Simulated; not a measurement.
# Cr4V2C4, PBE: a self-consistent calculation at fixed positions

Program: an electronic-structure code (development build), plane waves with its own PAW datasets. The cell is strained, with displaced atoms. It was generated, and needn't be a real material.

## Input

Lengths are in Å, energies in eV and positions fractional. Keys for the starting density, mixing and convergence are left out.

```yaml
crystal:
  lattice:
    - [2.863391, 0.002878, -0.003036]
    - [1.427014, -4.618596, 0.014199]
    - [0.007445, 0.023697, -7.019183]
  atoms:
    - { symbol: Cr, position: [0.189597, 0.714818, 0.914787] }
    - { symbol: Cr, position: [0.869948, 0.290313, 0.431771] }
    - { symbol: Cr, position: [0.869456, 0.295042, 0.058244] }
    - { symbol: Cr, position: [0.138298, 0.68951, 0.572093] }
    - { symbol: V, position: [0.400434, 0.194191, 0.75908] }
    - { symbol: V, position: [0.623492, 0.82809, 0.264098] }
    - { symbol: C, position: [0.762015, 0.488337, 0.762184] }
    - { symbol: C, position: [0.202287, 0.511445, 0.246221] }
    - { symbol: C, position: [0.519185, 0.995996, 0.016421] }
    - { symbol: C, position: [0.507106, 0.991771, 0.504233] }
kpoints:
  mp_grid: { grid: [7, 4, 3], shift: [0.0, 0.5, 0.5] }
magnetization:
  spin_polarized: false
scf:
  occupations: { method: fermi_dirac }
  lower_state_search: "off"
hamiltonian:
  pseudopotentials: { kind: paw }
  xc: pbe
basis:
  ecutwfc: 420
```

## Result

- Free energy: -20340.6687 eV per cell, -2034.0669 eV per atom (its zero depends on the PAW datasets)
- Energy extrapolated to zero smearing: -20340.5453 eV per cell
- Valence electrons: 98
- k-points at the start of the run: 42
- Spin: not polarised

Electrons near each atom are the smooth valence density's integral over a sphere (radii in Å: Cr 1.40, V 1.40, C 1.06). The spheres may overlap, only waves up to 11 Å⁻¹ are summed, and the values aren't ionic charges.

| Atom | Electrons |
|---|---|
| Cr 1 | 14.26 |
| Cr 2 | 14.10 |
| Cr 3 | 14.23 |
| Cr 4 | 14.20 |
| V 5 | 13.31 |
| V 6 | 13.44 |
| C 7 | 4.08 |
| C 8 | 3.91 |
| C 9 | 4.17 |
| C 10 | 4.19 |

Long-wave Fourier components of the smooth valence density, as its integral over the cell times exp(-iG·r), in electrons:

| h k l | d, Å | Re | Im |
|---|---|---|---|
| 0 0 1 | 7.019 | -0.22 | 1.99 |
| 0 1 0 | 4.620 | -4.35 | -0.65 |
| 0 1 -1 | 3.871 | 0.38 | 0.71 |
| 0 1 1 | 3.847 | 1.02 | -3.76 |
| 0 0 2 | 3.510 | 7.36 | 4.15 |
| 0 1 -2 | 2.804 | -3.43 | -3.09 |
| 0 1 2 | 2.786 | -4.73 | -1.06 |
| 1 0 0 | 2.737 | 5.64 | -0.71 |
| 1 1 0 | 2.733 | 1.90 | -0.11 |
| 1 0 1 | 2.553 | 15.3 | -2.73 |
| 1 1 1 | 2.547 | -10.9 | 1.05 |
| 1 1 -1 | 2.547 | 16.2 | -5.73 |
| 1 0 -1 | 2.546 | -19.0 | 0.25 |
| 0 0 3 | 2.340 | -0.54 | 0.46 |

This state isn't known to be the ground state.
